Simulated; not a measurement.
# Ti, LDA: a self-consistent calculation at fixed positions

Program: an electronic-structure code (development build), plane waves with its own PAW datasets. The cell matches entry 9008554 of the Crystallography Open Database, at 0.997 times its volume per atom.

## Input

Lengths are in Å, energies in eV and positions fractional. Keys for the starting density, mixing and convergence are left out.

```yaml
crystal:
  lattice:
    - [-1.651458, 1.651458, 1.651458]
    - [1.651458, -1.651458, 1.651458]
    - [1.651458, 1.651458, -1.651458]
  atoms:
    - { symbol: Ti, position: [0.0, 0.0, 0.0] }
kpoints:
  mp_grid: { grid: [8, 8, 8], shift: [0.0, 0.0, 0.0] }
magnetization:
  spin_polarized: false
scf:
  occupations: { method: fermi_dirac }
  lower_state_search: "off"
hamiltonian:
  pseudopotentials: { kind: paw }
  xc: lda
basis:
  ecutwfc: 420
```

## Result

- Free energy: -2450.1615 eV per cell, -2450.1615 eV per atom (its zero depends on the PAW datasets)
- Energy extrapolated to zero smearing: -2450.1220 eV per cell
- Valence electrons: 12
- k-points at the start of the run: 29
- Spin: not polarised

Electrons near each atom are the smooth valence density's integral over a sphere (radii in Å: Ti 1.40). The spheres may overlap, only waves up to 11 Å⁻¹ are summed, and the values aren't ionic charges.

| Atom | Electrons |
|---|---|
| Ti 1 | 10.91 |

Long-wave Fourier components of the smooth valence density, as its integral over the cell times exp(-iG·r), in electrons:

| h k l | d, Å | Re | Im |
|---|---|---|---|
| 1 0 -1 | 2.336 | 5.75 | 0.00 |
| 1 -1 0 | 2.336 | 5.75 | 0.00 |
| 0 0 1 | 2.336 | 5.75 | 0.00 |
| 0 1 0 | 2.336 | 5.75 | 0.00 |
| 0 1 -1 | 2.336 | 5.75 | 0.00 |
| 1 0 0 | 2.336 | 5.75 | 0.00 |
| 1 -1 -1 | 1.651 | 3.66 | 0.00 |
| 1 1 -1 | 1.651 | 3.66 | 0.00 |
| 1 -1 1 | 1.651 | 3.66 | 0.00 |
| 2 -1 -1 | 1.348 | 2.33 | 0.00 |
| 0 1 1 | 1.348 | 2.33 | 0.00 |
| 0 1 -2 | 1.348 | 2.33 | 0.00 |
| 0 2 -1 | 1.348 | 2.33 | 0.00 |
| 1 0 -2 | 1.348 | 2.33 | 0.00 |

This state isn't known to be the ground state.
